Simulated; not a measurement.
# Mg2Ge2O6, PBE: a self-consistent calculation at fixed positions

Program: an electronic-structure code (development build), plane waves with its own PAW datasets. The cell is disordered. It was generated, and needn't be a real material.

## Input

Lengths are in Å, energies in eV and positions fractional. Keys for the starting density, mixing and convergence are left out.

```yaml
crystal:
  lattice:
    - [4.252091, 0.060446, 0.08973]
    - [0.410811, 5.733465, -0.222167]
    - [-0.665513, -0.520575, 4.278771]
  atoms:
    - { symbol: Mg, position: [0.614339, 0.630347, 0.67611] }
    - { symbol: Mg, position: [0.153823, 0.991385, 0.763261] }
    - { symbol: Ge, position: [0.313855, 0.703452, 0.164279] }
    - { symbol: Ge, position: [0.979625, 0.401928, 0.264168] }
    - { symbol: O, position: [0.763209, 0.255615, 0.675581] }
    - { symbol: O, position: [0.356384, 0.29071, 0.59523] }
    - { symbol: O, position: [0.406854, 0.061883, 0.271558] }
    - { symbol: O, position: [0.674401, 0.982796, 0.958117] }
    - { symbol: O, position: [0.113438, 0.514378, 0.753249] }
    - { symbol: O, position: [0.836055, 0.073353, 0.331395] }
kpoints:
  mp_grid: { grid: [4, 3, 4], shift: [0.5, 0.5, 0.0] }
magnetization:
  spin_polarized: false
scf:
  occupations: { method: fermi_dirac, width: 0.0266 }
  lower_state_search: "off"
hamiltonian:
  pseudopotentials: { kind: paw }
  xc: pbe
basis:
  ecutwfc: 420
```

## Result

- Free energy: -15823.6845 eV per cell, -1582.3684 eV per atom (its zero depends on the PAW datasets)
- Energy extrapolated to zero smearing: -15823.6810 eV per cell
- Valence electrons: 84
- k-points at the start of the run: 24
- Spin: not polarised

Electrons near each atom are the smooth valence density's integral over a sphere (radii in Å: Mg 1.40, Ge 1.40, O 0.95). The spheres may overlap, only waves up to 11 Å⁻¹ are summed, and the values aren't ionic charges.

| Atom | Electrons |
|---|---|
| Mg 1 | 9.43 |
| Mg 2 | 9.20 |
| Ge 3 | 13.22 |
| Ge 4 | 12.99 |
| O 5 | 5.56 |
| O 6 | 5.57 |
| O 7 | 5.52 |
| O 8 | 5.56 |
| O 9 | 5.66 |
| O 10 | 5.52 |

Long-wave Fourier components of the smooth valence density, as the integral over the cell of the density times exp(-iG·r), in electrons:

| h k l | d, Å | Re | Im |
|---|---|---|---|
| 0 1 0 | 5.659 | -2.43 | -2.58 |
| 0 0 1 | 4.268 | -2.70 | -1.22 |
| 1 0 0 | 4.207 | 2.36 | -6.36 |
| 0 1 -1 | 3.701 | 5.21 | 9.44 |
| 1 1 0 | 3.484 | 2.86 | -9.47 |
| 1 -1 0 | 3.278 | -13.5 | 11.8 |
| 1 0 -1 | 3.196 | 3.75 | -0.34 |
| 0 1 1 | 3.174 | 4.82 | 12.0 |
| 1 1 -1 | 3.007 | 2.20 | -0.37 |
| 0 2 0 | 2.830 | 7.73 | -6.39 |
| 1 0 1 | 2.829 | -4.45 | -7.64 |
| 1 -1 -1 | 2.603 | -19.5 | -14.6 |
| 1 -1 1 | 2.596 | 3.53 | 24.6 |
| 0 2 -1 | 2.552 | 0.32 | -3.41 |

This state isn't known to be the ground state.
